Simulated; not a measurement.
# O6Tl6F2C2, r2SCAN: a self-consistent calculation at fixed positions

Program: an electronic-structure code (development build), plane waves with its own PAW datasets. The cell matches entry 2106817 of the Crystallography Open Database, at 0.985 times its volume per atom.

## Input

Lengths are in Å, energies in eV and positions fractional. Keys for the starting density, mixing and convergence are left out.

```yaml
crystal:
  lattice:
    - [3.787914, 6.38333, 0.0]
    - [-3.685417, 6.38333, 0.0]
    - [0.0, 0.0, 6.039367]
  atoms:
    - { symbol: O, position: [0.6764, 0.5051, 0.25] }
    - { symbol: O, position: [0.3236, 0.4949, 0.75] }
    - { symbol: O, position: [0.8114, 0.1746, 0.25] }
    - { symbol: O, position: [0.1886, 0.8254, 0.75] }
    - { symbol: O, position: [0.0142, 0.3028, 0.25] }
    - { symbol: O, position: [0.9858, 0.6972, 0.75] }
    - { symbol: Tl, position: [0.25, 0.908, 0.25] }
    - { symbol: Tl, position: [0.75, 0.092, 0.75] }
    - { symbol: Tl, position: [0.8417, 0.7471, 0.25] }
    - { symbol: Tl, position: [0.1583, 0.2529, 0.75] }
    - { symbol: F, position: [0.5, 0.0, 0.0] }
    - { symbol: F, position: [0.5, 0.0, 0.5] }
    - { symbol: C, position: [0.8303, 0.3271, 0.25] }
    - { symbol: C, position: [0.1697, 0.6729, 0.75] }
    - { symbol: Tl, position: [0.4074, 0.3437, 0.25] }
    - { symbol: Tl, position: [0.5926, 0.6563, 0.75] }
kpoints:
  mp_grid: { grid: [3, 3, 3], shift: [0.5, 0.5, 0.5] }
magnetization:
  spin_polarized: false
scf:
  occupations: { method: gaussian, width: 0.0365 }
  lower_state_search: "off"
hamiltonian:
  pseudopotentials: { kind: paw }
  xc: r2scan
basis:
  ecutwfc: 500
```

## Result

- Free energy: -74285.9063 eV per cell, -4642.8691 eV per atom (its zero depends on the PAW datasets)
- Energy extrapolated to zero smearing: -74285.9063 eV per cell
- Valence electrons: 136
- k-points at the start of the run: 10
- Spin: not polarised

Electrons near each atom are the smooth valence density's integral over a sphere (radii in Å: O 0.95, Tl 1.40, F 0.96, C 1.06). The spheres may overlap, only waves up to 11 Å⁻¹ are summed, and the values aren't ionic charges.

| Atom | Electrons |
|---|---|
| O 1 | 6.02 |
| O 2 | 6.02 |
| O 3 | 6.10 |
| O 4 | 6.10 |
| O 5 | 5.96 |
| O 6 | 5.96 |
| Tl 7 | 11.14 |
| Tl 8 | 11.14 |
| Tl 9 | 11.14 |
| Tl 10 | 11.14 |
| F 11 | 6.67 |
| F 12 | 6.67 |
| C 13 | 6.53 |
| C 14 | 6.53 |
| Tl 15 | 11.14 |
| Tl 16 | 11.14 |

Long-wave Fourier components of the smooth valence density, as its integral over the cell times exp(-iG·r), in electrons:

| h k l | d, Å | Re | Im |
|---|---|---|---|
| 1 0 0 | 6.472 | -6.02 | 0.00 |
| 0 1 0 | 6.427 | 6.19 | 0.00 |
| 1 1 0 | 6.383 | -4.81 | 0.00 |
| 1 0 1 | 4.415 | 9.93 | 0.00 |
| 1 0 -1 | 4.415 | -9.93 | 0.00 |
| 0 1 1 | 4.401 | -10.7 | 0.00 |
| 0 1 -1 | 4.401 | 10.7 | 0.00 |
| 1 1 1 | 4.387 | -10.1 | 0.00 |
| 1 1 -1 | 4.387 | 10.1 | 0.00 |
| 1 -1 0 | 3.736 | -0.98 | 0.00 |
| 2 1 0 | 3.711 | 1.15 | 0.00 |
| 1 2 0 | 3.685 | -2.27 | 0.00 |
| 2 0 0 | 3.236 | -8.94 | 0.00 |
| 0 2 0 | 3.213 | -8.94 | 0.00 |

This state isn't known to be the ground state.
